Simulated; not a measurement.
# S6, a composed functional: a self-consistent calculation at fixed positions

Program: an electronic-structure code (development build), plane waves with its own PAW datasets. The cell matches entry 9012311 of the Crystallography Open Database, at 1.029 times its volume per atom.

## Input

Lengths are in Å, energies in eV and positions fractional. Keys for the starting density, mixing and convergence are left out.

```yaml
crystal:
  lattice:
    - [5.46002952, 3.15235193, 1.44012947]
    - [-5.46002952, 3.15235193, 1.44012947]
    - [0.0, -6.30470386, 1.44012947]
  atoms:
    - { symbol: S, position: [0.2509, 0.1483, 0.9173] }
    - { symbol: S, position: [0.9173, 0.2509, 0.1483] }
    - { symbol: S, position: [0.1483, 0.9173, 0.2509] }
    - { symbol: S, position: [0.7491, 0.8517, 0.0827] }
    - { symbol: S, position: [0.0827, 0.7491, 0.8517] }
    - { symbol: S, position: [0.8517, 0.0827, 0.7491] }
kpoints:
  mp_grid: { grid: [5, 5, 5], shift: [0.0, 0.0, 0.0] }
magnetization:
  spin_polarized: false
scf:
  occupations: { method: fermi_dirac }
  lower_state_search: "off"
hamiltonian:
  pseudopotentials: { kind: paw }
  xc: { exchange: b88, correlation: pbe }
basis:
  ecutwfc: 420
```

## Result

- Free energy: -5432.2520 eV per cell, -905.3753 eV per atom (its zero depends on the PAW datasets)
- Energy extrapolated to zero smearing: -5432.2520 eV per cell
- Valence electrons: 36
- k-points at the start of the run: 23
- Spin: not polarised

Electrons near each atom are the smooth valence density's integral over a sphere (radii in Å: S 1.32). The spheres may overlap, only waves up to 11 Å⁻¹ are summed, and the values aren't ionic charges.

| Atom | Electrons |
|---|---|
| S 1 | 5.47 |
| S 2 | 5.47 |
| S 3 | 5.47 |
| S 4 | 5.47 |
| S 5 | 5.47 |
| S 6 | 5.47 |

Long-wave Fourier components of the smooth valence density, as its integral over the cell times exp(-iG·r), in electrons:

| h k l | d, Å | Re | Im |
|---|---|---|---|
| 0 1 -1 | 5.460 | 3.87 | 0.00 |
| 1 0 -1 | 5.460 | 3.87 | 0.00 |
| 1 -1 0 | 5.460 | 3.87 | 0.00 |
| 0 0 1 | 3.930 | 10.4 | 0.00 |
| 0 1 0 | 3.930 | 10.4 | 0.00 |
| 1 0 0 | 3.930 | 10.4 | 0.00 |
| 1 1 -1 | 3.189 | 2.00 | 0.00 |
| 1 -1 1 | 3.189 | 2.00 | 0.00 |
| 1 -1 -1 | 3.189 | 2.00 | 0.00 |
| 1 1 -2 | 3.152 | -6.22 | 0.00 |
| 1 -2 1 | 3.152 | -6.22 | 0.00 |
| 2 -1 -1 | 3.152 | -6.22 | 0.00 |
| 0 2 -1 | 2.754 | -9.52 | 0.00 |
| 1 -2 0 | 2.754 | -1.25 | 0.00 |

This state isn't known to be the ground state.
